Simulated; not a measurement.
# Ca2H2I2Cl, r2SCAN: a self-consistent calculation at fixed positions

Program: an electronic-structure code (development build), plane waves with its own PAW datasets. The cell is a crystal's, with a point defect. It was generated, and needn't be a real material.

## Input

Lengths are in Å, energies in eV and positions fractional. Keys for the starting density, mixing and convergence are left out.

```yaml
crystal:
  lattice:
    - [4.399004, 0.015823, -0.035754]
    - [0.015823, 4.417499, -0.028471]
    - [-0.078526, -0.06253, 9.568859]
  atoms:
    - { symbol: Ca, position: [0.011824, 0.500473, 0.164815] }
    - { symbol: Ca, position: [0.498709, 0.978159, 0.830678] }
    - { symbol: H, position: [0.992454, 0.005599, 0.999858] }
    - { symbol: H, position: [0.487267, 0.504389, 0.000199] }
    - { symbol: I, position: [0.012946, 0.502816, 0.670711] }
    - { symbol: I, position: [0.497247, 0.005768, 0.317904] }
    - { symbol: Cl, position: [0.98304, 0.02781, 0.497042] }
kpoints:
  mp_grid: { grid: [4, 4, 2], shift: [0.5, 0.0, 0.5] }
magnetization:
  spin_polarized: false
scf:
  occupations: { method: fermi_dirac, width: 0.0887 }
  lower_state_search: "off"
hamiltonian:
  pseudopotentials: { kind: paw }
  xc: r2scan
basis:
  ecutwfc: 500
```

## Result

- Free energy: -19818.5326 eV per cell, -2831.2189 eV per atom (its zero depends on the PAW datasets)
- Energy extrapolated to zero smearing: -19818.4823 eV per cell
- Valence electrons: 63
- k-points at the start of the run: 16
- Spin: not polarised

Electrons near each atom are the smooth valence density's integral over a sphere (radii in Å: Ca 1.40, H 0.66, I 1.40, Cl 1.28). The spheres may overlap, only waves up to 11 Å⁻¹ are summed, and the values aren't ionic charges.

| Atom | Electrons |
|---|---|
| Ca 1 | 8.20 |
| Ca 2 | 8.20 |
| H 3 | 0.59 |
| H 4 | 0.60 |
| I 5 | 15.11 |
| I 6 | 15.12 |
| Cl 7 | 6.26 |

Long-wave Fourier components of the smooth valence density, as its integral over the cell times exp(-iG·r), in electrons:

| h k l | d, Å | Re | Im |
|---|---|---|---|
| 0 0 1 | 9.567 | -9.68 | -0.52 |
| 0 0 2 | 4.784 | -16.4 | -1.19 |
| 0 1 0 | 4.417 | 4.97 | -0.13 |
| 1 0 0 | 4.399 | 5.00 | -1.39 |
| 0 1 -1 | 4.030 | -2.68 | 12.2 |
| 1 0 -1 | 4.021 | -5.67 | -10.8 |
| 0 1 1 | 3.991 | -5.49 | -9.45 |
| 1 0 1 | 3.972 | -4.97 | 10.3 |
| 0 1 -2 | 3.266 | 2.51 | -28.5 |
| 1 0 -2 | 3.264 | 6.34 | 28.5 |
| 0 1 2 | 3.225 | 2.17 | 26.3 |
| 1 0 2 | 3.212 | 4.42 | -25.7 |
| 0 0 3 | 3.189 | 6.85 | 1.53 |
| 1 1 0 | 3.128 | -26.8 | 0.64 |

This state isn't known to be the ground state.
